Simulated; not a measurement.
# O6Cu3LuBa2, PBE: a self-consistent calculation at fixed positions

Program: an electronic-structure code (development build), plane waves with its own PAW datasets. The cell is a slab in vacuum. It was generated, and needn't be a real material.

## Input

Lengths are in Å, energies in eV and positions fractional. Keys for the starting density, mixing and convergence are left out.

```yaml
crystal:
  lattice:
    - [3.834359, 0.0, 0.0]
    - [-0.005574, 3.839231, 0.0]
    - [0.0, 0.0, 27.09453981]
  atoms:
    - { symbol: O, position: [0.999382, 0.99497, 0.31371635] }
    - { symbol: O, position: [0.006389, 0.012379, 0.61670555] }
    - { symbol: Cu, position: [0.010361, 0.004151, 0.40769524], spin: 1.0 }
    - { symbol: Cu, position: [0.001064, 0.994685, 0.52500384], spin: -1.0 }
    - { symbol: Lu, position: [0.49796, 0.508681, 0.46499024] }
    - { symbol: Ba, position: [0.493476, 0.500566, 0.3327179] }
    - { symbol: Ba, position: [0.499569, 0.495756, 0.6000487] }
    - { symbol: Cu, position: [0.991142, 0.007603, 0.68628366], spin: -1.0 }
    - { symbol: O, position: [0.997437, 0.495341, 0.41442128] }
    - { symbol: O, position: [0.491054, 0.999562, 0.41391824] }
    - { symbol: O, position: [0.992504, 0.500194, 0.51687756] }
    - { symbol: O, position: [0.509858, 0.016646, 0.51720504] }
kpoints:
  mp_grid: { grid: [5, 5, 1], shift: [0.0, 0.0, 0.0] }
magnetization:
  spin_polarized: true
scf:
  occupations: { method: cold, width: 0.0147 }
hamiltonian:
  pseudopotentials: { kind: paw }
  xc: pbe
efield:
  axis: 3
  dipole_correction: true
  amplitude: 0.244
basis:
  ecutwfc: 420
```

## Result

- Free energy: -49916.1497 eV per cell, -4159.6791 eV per atom (its zero depends on the PAW datasets)
- Energy extrapolated to zero smearing: -49916.1496 eV per cell
- Valence electrons: 138
- k-points at the start of the run: 13
- Spin: collinear
- Total spin moment of the cell: about 0.1 μB

Electrons near each atom are the smooth valence density's integral over a sphere (radii in Å: O 0.95, Cu 1.40, Lu 1.40, Ba 1.40). The spheres may overlap, only waves up to 11 Å⁻¹ are summed, and the values aren't ionic charges. The spin moments are the program's own, from other spheres that don't overlap.

| Atom | Electrons | Spin moment, μB |
|---|---|---|
| O 1 | 5.48 | 0.32 |
| O 2 | 5.59 | -0.06 |
| Cu 3 | 19.30 | 0.07 |
| Cu 4 | 19.26 | 0.00 |
| Lu 5 | 22.98 | 0.00 |
| Ba 6 | 7.35 | 0.01 |
| Ba 7 | 7.38 | 0.00 |
| Cu 8 | 18.32 | -0.08 |
| O 9 | 5.70 | 0.02 |
| O 10 | 5.70 | 0.02 |
| O 11 | 5.69 | 0.00 |
| O 12 | 5.69 | 0.00 |

Long-wave Fourier components of the smooth valence density, as its integral over the cell times exp(-iG·r), in electrons:

| h k l | d, Å | Re | Im |
|---|---|---|---|
| 0 0 1 | 27.095 | -108 | -4.59 |
| 0 0 2 | 13.547 | 46.1 | 13.8 |
| 0 0 3 | 9.031 | -5.05 | -23.6 |
| 0 0 4 | 6.774 | 4.33 | 24.2 |
| 0 0 5 | 5.419 | -17.5 | -12.2 |
| 0 0 6 | 4.516 | 13.0 | -5.15 |
| 0 0 7 | 3.871 | 6.61 | 16.5 |
| 0 1 0 | 3.839 | 28.5 | -0.60 |
| 1 0 0 | 3.834 | 28.6 | -0.56 |
| 0 1 1 | 3.801 | -14.4 | 12.6 |
| 0 1 -1 | 3.801 | -16.6 | -12.5 |
| 1 0 1 | 3.796 | -17.1 | 13.3 |
| 1 0 -1 | 3.796 | -13.9 | -11.8 |
| 0 1 2 | 3.694 | -10.3 | -9.82 |

This state isn't known to be the ground state.
